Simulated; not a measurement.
# ReTi, r2SCAN: a self-consistent calculation at fixed positions

Program: an electronic-structure code (development build), plane waves with its own PAW datasets. The cell matches entry 1523516 of the Crystallography Open Database, at 1.022 times its volume per atom.

## Input

Lengths are in Å, energies in eV and positions fractional. Keys for the starting density, mixing and convergence are left out.

```yaml
crystal:
  lattice:
    - [3.141147, 0.0, 0.0]
    - [0.0, 3.141147, 0.0]
    - [0.0, 0.0, 3.141147]
  atoms:
    - { symbol: Re, position: [0.0, 0.0, 0.0] }
    - { symbol: Ti, position: [0.5, 0.5, 0.5] }
kpoints:
  mp_grid: { grid: [6, 6, 6], shift: [0.0, 0.0, 0.0] }
magnetization:
  spin_polarized: false
scf:
  occupations: { method: fermi_dirac, width: 0.0253 }
  lower_state_search: "off"
hamiltonian:
  pseudopotentials: { kind: paw }
  xc: r2scan
basis:
  ecutwfc: 500
```

## Result

- Free energy: -13386.0623 eV per cell, -6693.0312 eV per atom (its zero depends on the PAW datasets)
- Energy extrapolated to zero smearing: -13386.0604 eV per cell
- Valence electrons: 27
- k-points at the start of the run: 20
- Spin: not polarised

Electrons near each atom are the smooth valence density's integral over a sphere (radii in Å: Re 1.40, Ti 1.40). The spheres may overlap, only waves up to 11 Å⁻¹ are summed, and the values aren't ionic charges.

| Atom | Electrons |
|---|---|
| Re 1 | 13.72 |
| Ti 2 | 11.22 |

Long-wave Fourier components of the smooth valence density, as its integral over the cell times exp(-iG·r), in electrons:

| h k l | d, Å | Re | Im |
|---|---|---|---|
| 0 0 1 | 3.141 | 1.10 | 0.00 |
| 0 1 0 | 3.141 | 1.10 | 0.00 |
| 1 0 0 | 3.141 | 1.10 | 0.00 |
| 0 1 1 | 2.221 | 10.9 | 0.00 |
| 0 1 -1 | 2.221 | 10.9 | 0.00 |
| 1 0 1 | 2.221 | 10.9 | 0.00 |
| 1 0 -1 | 2.221 | 10.9 | 0.00 |
| 1 1 0 | 2.221 | 10.9 | 0.00 |
| 1 -1 0 | 2.221 | 10.9 | 0.00 |
| 1 1 1 | 1.813 | -0.48 | 0.00 |
| 1 1 -1 | 1.813 | -0.48 | 0.00 |
| 1 -1 1 | 1.813 | -0.48 | 0.00 |
| 1 -1 -1 | 1.813 | -0.48 | 0.00 |
| 0 0 2 | 1.571 | 5.83 | 0.00 |

This state isn't known to be the ground state.
